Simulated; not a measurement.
# Pb2N2Sr2, r2SCAN: a self-consistent calculation at fixed positions

Program: an electronic-structure code (development build), plane waves with its own PAW datasets. The cell is a known structure type with other elements put in, then strained and with its atoms displaced. It was generated, and needn't be a real material.

## Input

Lengths are in Å, energies in eV and positions fractional. Keys for the starting density, mixing and convergence are left out.

```yaml
crystal:
  lattice:
    - [3.79055, 0.069334, -0.022861]
    - [0.069334, 3.859696, 0.019311]
    - [-0.052746, 0.044557, 9.035596]
  atoms:
    - { symbol: Pb, position: [0.996753, 0.498096, 0.674951] }
    - { symbol: Pb, position: [0.492524, 0.996513, 0.324713] }
    - { symbol: "N", position: [0.013168, 0.016002, 0.003219] }
    - { symbol: "N", position: [0.482366, 0.487271, 0.012954] }
    - { symbol: Sr, position: [0.014883, 0.500378, 0.12519] }
    - { symbol: Sr, position: [0.504046, 0.997384, 0.885261] }
kpoints:
  mp_grid: { grid: [5, 5, 2], shift: [0.0, 0.0, 0.0] }
magnetization:
  spin_polarized: false
scf:
  occupations: { method: cold, width: 0.0213 }
  lower_state_search: "off"
hamiltonian:
  pseudopotentials: { kind: paw }
  xc: r2scan
basis:
  ecutwfc: 500
```

## Result

- Free energy: -31716.6320 eV per cell, -5286.1053 eV per atom (its zero depends on the PAW datasets)
- Energy extrapolated to zero smearing: -31716.6319 eV per cell
- Valence electrons: 58
- k-points at the start of the run: 26
- Spin: not polarised

Electrons near each atom are the smooth valence density's integral over a sphere (radii in Å: Pb 1.40, N 1.02, Sr 1.40). The spheres may overlap, only waves up to 11 Å⁻¹ are summed, and the values aren't ionic charges.

| Atom | Electrons |
|---|---|
| Pb 1 | 11.92 |
| Pb 2 | 11.92 |
| N 3 | 4.80 |
| N 4 | 4.81 |
| Sr 5 | 8.80 |
| Sr 6 | 8.70 |

Long-wave Fourier components of the smooth valence density, as its integral over the cell times exp(-iG·r), in electrons:

| h k l | d, Å | Re | Im |
|---|---|---|---|
| 0 0 1 | 9.035 | 11.2 | -0.94 |
| 0 0 2 | 4.517 | -2.48 | -0.98 |
| 0 1 0 | 3.858 | -0.02 | -0.53 |
| 1 0 0 | 3.788 | 0.01 | -1.42 |
| 0 1 1 | 3.561 | 0.46 | -8.10 |
| 0 1 -1 | 3.535 | 0.10 | 6.75 |
| 1 0 -1 | 3.509 | 0.75 | -8.80 |
| 1 0 1 | 3.479 | -1.27 | 6.96 |
| 0 0 3 | 3.012 | 15.6 | -0.40 |
| 0 1 2 | 2.949 | 0.31 | 20.8 |
| 1 0 -2 | 2.920 | -0.33 | 19.8 |
| 0 1 -2 | 2.919 | 0.93 | -21.8 |
| 1 0 2 | 2.886 | -0.73 | -20.6 |
| 1 1 0 | 2.753 | -15.5 | -0.23 |

This state isn't known to be the ground state.
